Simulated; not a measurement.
# S2Rb4, PBE: a self-consistent calculation at fixed positions

Program: an electronic-structure code (development build), plane waves with its own PAW datasets. The cell is strained, with displaced atoms. It was generated, and needn't be a real material.

## Input

Lengths are in Å, energies in eV and positions fractional. Keys for the starting density, mixing and convergence are left out.

```yaml
crystal:
  lattice:
    - [6.331095, 0.010543, 0.01755]
    - [-3.156417, 5.394445, -0.022265]
    - [0.023731, -0.021062, 8.436064]
  atoms:
    - { symbol: S, position: [0.347092, 0.667374, 0.298516] }
    - { symbol: S, position: [0.7642, 0.406924, 0.724953] }
    - { symbol: Rb, position: [0.019642, 0.026831, 0.971875] }
    - { symbol: Rb, position: [0.007432, 0.081874, 0.488602] }
    - { symbol: Rb, position: [0.642267, 0.268514, 0.237565] }
    - { symbol: Rb, position: [0.35855, 0.67463, 0.774198] }
kpoints:
  mp_grid: { grid: [4, 4, 2], shift: [0.0, 0.0, 0.5] }
magnetization:
  spin_polarized: false
scf:
  occupations: { method: fermi_dirac, width: 0.0786 }
  lower_state_search: "off"
hamiltonian:
  pseudopotentials: { kind: paw }
  xc: pbe
basis:
  ecutwfc: 420
```

## Result

- Free energy: -14877.7131 eV per cell, -2479.6189 eV per atom (its zero depends on the PAW datasets)
- Energy extrapolated to zero smearing: -14877.7130 eV per cell
- Valence electrons: 48
- k-points at the start of the run: 16
- Spin: not polarised

Electrons near each atom are the smooth valence density's integral over a sphere (radii in Å: S 1.32, Rb 1.40). The spheres may overlap, only waves up to 11 Å⁻¹ are summed, and the values aren't ionic charges.

| Atom | Electrons |
|---|---|
| S 1 | 5.09 |
| S 2 | 5.09 |
| Rb 3 | 7.42 |
| Rb 4 | 7.43 |
| Rb 5 | 7.44 |
| Rb 6 | 7.44 |

Long-wave Fourier components of the smooth valence density, as its integral over the cell times exp(-iG·r), in electrons:

| h k l | d, Å | Re | Im |
|---|---|---|---|
| 0 0 1 | 8.436 | -1.00 | 0.93 |
| 1 0 0 | 5.470 | 2.38 | -0.17 |
| 1 -1 0 | 5.454 | -0.20 | 5.33 |
| 0 1 0 | 5.400 | 1.68 | -3.44 |
| 1 -1 1 | 4.595 | -1.47 | -1.09 |
| 1 0 1 | 4.594 | 1.17 | 3.16 |
| 1 0 -1 | 4.585 | -1.83 | -3.91 |
| 1 -1 -1 | 4.565 | 3.11 | -4.17 |
| 0 1 -1 | 4.558 | 6.52 | 4.47 |
| 0 1 1 | 4.537 | -3.87 | -1.39 |
| 0 0 2 | 4.218 | -7.58 | 4.79 |
| 1 -1 2 | 3.348 | 12.2 | 3.54 |
| 1 0 2 | 3.344 | 20.4 | -1.00 |
| 1 0 -2 | 3.336 | 11.8 | -2.56 |

This state isn't known to be the ground state.
